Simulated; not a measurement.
# N2Sc2I2, r2SCAN: a self-consistent calculation at fixed positions

Program: an electronic-structure code (development build), plane waves with its own PAW datasets. The cell is a known structure type with other elements put in, then strained and with its atoms displaced. It was generated, and needn't be a real material.

## Input

Lengths are in Å, energies in eV and positions fractional. Keys for the starting density, mixing and convergence are left out.

```yaml
crystal:
  lattice:
    - [4.039362, -0.006579, -0.013456]
    - [-0.005868, 3.596244, -0.006947]
    - [-0.030577, -0.017699, 9.260316]
  atoms:
    - { symbol: "N", position: [0.003961, 0.98329, 0.988886] }
    - { symbol: "N", position: [0.505045, 0.482328, 0.026929] }
    - { symbol: Sc, position: [0.995529, 0.507159, 0.084252] }
    - { symbol: Sc, position: [0.482386, 0.987347, 0.928576] }
    - { symbol: I, position: [0.992344, 0.001542, 0.29047] }
    - { symbol: I, position: [0.532116, 0.459022, 0.692245] }
kpoints:
  mp_grid: { grid: [5, 5, 2], shift: [0.5, 0.5, 0.0] }
magnetization:
  spin_polarized: false
scf:
  occupations: { method: gaussian, width: 0.1436 }
  lower_state_search: "off"
hamiltonian:
  pseudopotentials: { kind: paw }
  xc: r2scan
basis:
  ecutwfc: 500
```

## Result

- Free energy: -20111.5244 eV per cell, -3351.9207 eV per atom (its zero depends on the PAW datasets)
- Energy extrapolated to zero smearing: -20111.4707 eV per cell
- Valence electrons: 66
- k-points at the start of the run: 26
- Spin: not polarised

Electrons near each atom are the smooth valence density's integral over a sphere (radii in Å: N 1.02, Sc 1.40, I 1.40). The spheres may overlap, only waves up to 11 Å⁻¹ are summed, and the values aren't ionic charges.

| Atom | Electrons |
|---|---|
| N 1 | 4.96 |
| N 2 | 4.95 |
| Sc 3 | 10.53 |
| Sc 4 | 10.33 |
| I 5 | 15.22 |
| I 6 | 15.12 |

Long-wave Fourier components of the smooth valence density, as its integral over the cell times exp(-iG·r), in electrons:

| h k l | d, Å | Re | Im |
|---|---|---|---|
| 0 0 1 | 9.260 | 17.9 | -1.74 |
| 0 0 2 | 4.630 | -3.87 | -3.98 |
| 1 0 0 | 4.039 | 0.30 | 2.49 |
| 1 0 -1 | 3.711 | 2.13 | 26.8 |
| 1 0 1 | 3.693 | -0.23 | -29.7 |
| 0 1 0 | 3.596 | 0.29 | -2.21 |
| 0 1 -1 | 3.357 | -1.09 | 15.2 |
| 0 1 1 | 3.348 | 3.65 | -11.6 |
| 0 0 3 | 3.087 | 24.3 | 1.55 |
| 1 0 -2 | 3.054 | -4.01 | -4.91 |
| 1 0 2 | 3.034 | -0.26 | 0.25 |
| 0 1 -2 | 2.845 | 1.38 | -20.0 |
| 0 1 2 | 2.835 | -2.36 | 24.7 |
| 1 -1 0 | 2.690 | 12.1 | -5.01 |

This state isn't known to be the ground state.
